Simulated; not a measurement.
# NW, a composed functional: a self-consistent calculation at fixed positions

Program: an electronic-structure code (development build), plane waves with its own PAW datasets. The cell matches entry 1538664 of the Crystallography Open Database, at 0.998 times its volume per atom.

## Input

Lengths are in Å, energies in eV and positions fractional. Keys for the starting density, mixing and convergence are left out.

```yaml
crystal:
  lattice:
    - [0.0, 2.063795, 2.063795]
    - [2.063795, 0.0, 2.063795]
    - [2.063795, 2.063795, 0.0]
  atoms:
    - { symbol: "N", position: [0.5, 0.5, 0.5] }
    - { symbol: W, position: [0.0, 0.0, 0.0] }
kpoints:
  mp_grid: { grid: [5, 5, 5], shift: [0, 0, 0] }
magnetization:
  spin_polarized: false
scf:
  occupations: { method: gaussian, width: 0.0432 }
hamiltonian:
  pseudopotentials: { kind: paw }
  xc:
    exchange: pbe
    correlation: pbe
    exx: { coeff: 0.41, omega: 0.316 }
basis:
  ecutwfc: 420
```

## Result

The hybrid ran on the mesh above. Its free energy and density were then corrected to a 7×7×7 mesh, by adding the change that a PBE run showed between the two meshes.

- Free energy: -10768.8094 eV per cell, -5384.4047 eV per atom (its zero depends on the PAW datasets)
- Valence electrons: 19
- k-points at the start of the run: 10
- Spin: not polarised

Electrons near each atom are the smooth valence density's integral over a sphere (radii in Å: N 1.02, W 1.40). The spheres may overlap, only waves up to 11 Å⁻¹ are summed, and the values aren't ionic charges.

| Atom | Electrons |
|---|---|
| N 1 | 5.49 |
| W 2 | 13.52 |

Long-wave Fourier components of the smooth valence density, as its integral over the cell times exp(-iG·r), in electrons:

| h k l | d, Å | Re | Im |
|---|---|---|---|
| 0 0 1 | 2.383 | 2.66 | 0.00 |
| 0 1 0 | 2.383 | 2.66 | 0.00 |
| 1 0 0 | 2.383 | 2.66 | 0.00 |
| 1 1 1 | 2.383 | 2.66 | 0.00 |
| 0 1 1 | 2.064 | 6.36 | 0.00 |
| 1 0 1 | 2.064 | 6.36 | 0.00 |
| 1 1 0 | 2.064 | 6.36 | 0.00 |
| 1 2 1 | 1.459 | 2.60 | 0.00 |
| 2 1 1 | 1.459 | 2.60 | 0.00 |
| 0 1 -1 | 1.459 | 2.60 | 0.00 |
| 1 0 -1 | 1.459 | 2.60 | 0.00 |
| 1 1 2 | 1.459 | 2.60 | 0.00 |
| 1 -1 0 | 1.459 | 2.60 | 0.00 |
| 0 1 2 | 1.244 | 0.20 | 0.00 |

A later search on this cell and these settings reached a lower state, so the state above isn't the ground state.
